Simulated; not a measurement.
# Au3In3Pr3, LDA: a self-consistent calculation at fixed positions

Program: an electronic-structure code (development build), plane waves with its own PAW datasets. The cell is a known structure type with other elements put in, at an estimated volume. It was generated, and needn't be a real material.

## Input

Lengths are in Å, energies in eV and positions fractional. Keys for the starting density, mixing and convergence are left out.

```yaml
crystal:
  lattice:
    - [7.70467937, 0.0, 0.0]
    - [-3.85233968, 6.67244959, 0.0]
    - [0.0, 0.0, 4.30253571]
  atoms:
    - { symbol: Au, position: [0.0, 0.0, 0.5] }
    - { symbol: In, position: [0.245, 0.0, 0.0] }
    - { symbol: In, position: [0.755, 0.755, 0.0] }
    - { symbol: In, position: [0.0, 0.245, 0.0] }
    - { symbol: Au, position: [0.3333, 0.6667, 0.0] }
    - { symbol: Au, position: [0.6667, 0.3333, 0.0] }
    - { symbol: Pr, position: [0.585, 0.0, 0.5], spin: 2.0 }
    - { symbol: Pr, position: [0.415, 0.415, 0.5], spin: 2.0 }
    - { symbol: Pr, position: [0.0, 0.585, 0.5], spin: 2.0 }
kpoints:
  mp_grid: { grid: [3, 3, 4], shift: [0.0, 0.0, 0.0] }
magnetization:
  spin_polarized: true
scf:
  occupations: { method: fermi_dirac }
hamiltonian:
  pseudopotentials: { kind: paw }
  xc: lda
basis:
  ecutwfc: 420
```

## Result

- Free energy: -75228.6196 eV per cell, -8358.7355 eV per atom (its zero depends on the PAW datasets)
- Energy extrapolated to zero smearing: -75228.0297 eV per cell
- Valence electrons: 135
- k-points at the start of the run: 12
- Spin: collinear
- Total spin moment of the cell: about 7.0 μB

Electrons near each atom are the smooth valence density's integral over a sphere (radii in Å: Au 1.40, In 1.40, Pr 1.40). The spheres may overlap, only waves up to 11 Å⁻¹ are summed, and the values aren't ionic charges. The spin moments are the program's own, from other spheres that don't overlap.

| Atom | Electrons | Spin moment, μB |
|---|---|---|
| Au 1 | 17.94 | -0.01 |
| In 2 | 11.55 | -0.01 |
| In 3 | 11.55 | -0.01 |
| In 4 | 11.55 | -0.01 |
| Au 5 | 17.90 | 0.01 |
| Au 6 | 17.90 | 0.01 |
| Pr 7 | 10.42 | 2.17 |
| Pr 8 | 10.42 | 2.17 |
| Pr 9 | 10.42 | 2.17 |

Long-wave Fourier components of the smooth valence density, as its integral over the cell times exp(-iG·r), in electrons:

| h k l | d, Å | Re | Im |
|---|---|---|---|
| 0 1 0 | 6.672 | 4.47 | 0.00 |
| 1 0 0 | 6.672 | 4.47 | 0.00 |
| 1 -1 0 | 6.672 | 4.45 | 0.00 |
| 0 0 1 | 4.303 | 19.2 | 0.00 |
| 1 1 0 | 3.852 | 24.2 | -3.43 |
| 1 -2 0 | 3.852 | 24.2 | -3.43 |
| 2 -1 0 | 3.852 | 24.2 | 3.43 |
| 0 1 1 | 3.616 | -12.7 | 0.00 |
| 0 1 -1 | 3.616 | -12.7 | 0.00 |
| 1 0 1 | 3.616 | -12.7 | 0.00 |
| 1 0 -1 | 3.616 | -12.7 | 0.00 |
| 1 -1 1 | 3.616 | -12.7 | 0.00 |
| 1 -1 -1 | 3.616 | -12.7 | 0.00 |
| 0 2 0 | 3.336 | 4.36 | 0.00 |

This state isn't known to be the ground state. An open f shell has many self-consistent states, and a run often ends in a higher one.
